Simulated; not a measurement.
# Se5Cu6S, r2SCAN: a self-consistent calculation at fixed positions

Program: an electronic-structure code (development build), plane waves with its own PAW datasets. The cell is a crystal's, with a point defect. It was generated, and needn't be a real material.

## Input

Lengths are in Å, energies in eV and positions fractional. Keys for the starting density, mixing and convergence are left out.

```yaml
crystal:
  lattice:
    - [3.79921, 0.039846, 0.034525]
    - [-1.865097, 3.292254, -0.018088]
    - [0.148457, -0.004097, 16.244852]
  atoms:
    - { symbol: Se, position: [0.004954, 0.018345, 0.070787] }
    - { symbol: Se, position: [0.991073, 0.001813, 0.568668] }
    - { symbol: Se, position: [0.986433, 0.014206, 0.428608] }
    - { symbol: Se, position: [0.013058, 0.984915, 0.929619] }
    - { symbol: Cu, position: [0.316389, 0.689134, 0.115605] }
    - { symbol: Cu, position: [0.656631, 0.299556, 0.61499] }
    - { symbol: Cu, position: [0.31691, 0.689689, 0.394664] }
    - { symbol: Cu, position: [0.645535, 0.313125, 0.893741] }
    - { symbol: Cu, position: [0.309196, 0.623157, 0.745556] }
    - { symbol: Cu, position: [0.642569, 0.300552, 0.240388] }
    - { symbol: Se, position: [0.345204, 0.665597, 0.235034] }
    - { symbol: S, position: [0.620625, 0.343037, 0.756928] }
kpoints:
  mp_grid: { grid: [5, 5, 2], shift: [0.5, 0.0, 0.0] }
magnetization:
  spin_polarized: false
scf:
  occupations: { method: fermi_dirac }
  lower_state_search: "off"
hamiltonian:
  pseudopotentials: { kind: paw }
  xc: r2scan
basis:
  ecutwfc: 500
```

## Result

- Free energy: -68083.4844 eV per cell, -5673.6237 eV per atom (its zero depends on the PAW datasets)
- Energy extrapolated to zero smearing: -68083.4301 eV per cell
- Valence electrons: 200
- k-points at the start of the run: 26
- Spin: not polarised

Electrons near each atom are the smooth valence density's integral over a sphere (radii in Å: Se 1.40, Cu 1.40, S 1.32). The spheres may overlap, only waves up to 11 Å⁻¹ are summed, and the values aren't ionic charges.

| Atom | Electrons |
|---|---|
| Se 1 | 15.34 |
| Se 2 | 15.37 |
| Se 3 | 15.46 |
| Se 4 | 15.45 |
| Cu 5 | 19.58 |
| Cu 6 | 18.95 |
| Cu 7 | 18.93 |
| Cu 8 | 19.10 |
| Cu 9 | 19.02 |
| Cu 10 | 19.10 |
| Se 11 | 16.12 |
| S 12 | 5.87 |

Long-wave Fourier components of the smooth valence density, as its integral over the cell times exp(-iG·r), in electrons:

| h k l | d, Å | Re | Im |
|---|---|---|---|
| 0 0 1 | 16.243 | 2.18 | -10.1 |
| 0 0 2 | 8.121 | -5.12 | -6.06 |
| 0 0 3 | 5.414 | -6.90 | 8.39 |
| 0 0 4 | 4.061 | -22.7 | 16.8 |
| 1 0 0 | 3.325 | -7.96 | -12.5 |
| 0 1 0 | 3.312 | 0.82 | 1.94 |
| 1 0 1 | 3.267 | -20.5 | 2.80 |
| 1 -1 0 | 3.265 | -12.4 | 7.10 |
| 0 0 5 | 3.249 | 8.14 | -6.22 |
| 1 0 -1 | 3.248 | 16.8 | -6.40 |
| 0 1 -1 | 3.245 | -23.7 | 1.36 |
| 0 1 1 | 3.244 | 20.5 | -1.89 |
| 1 -1 1 | 3.211 | 18.9 | 3.53 |
| 1 -1 -1 | 3.192 | -17.2 | -14.7 |

This state isn't known to be the ground state.
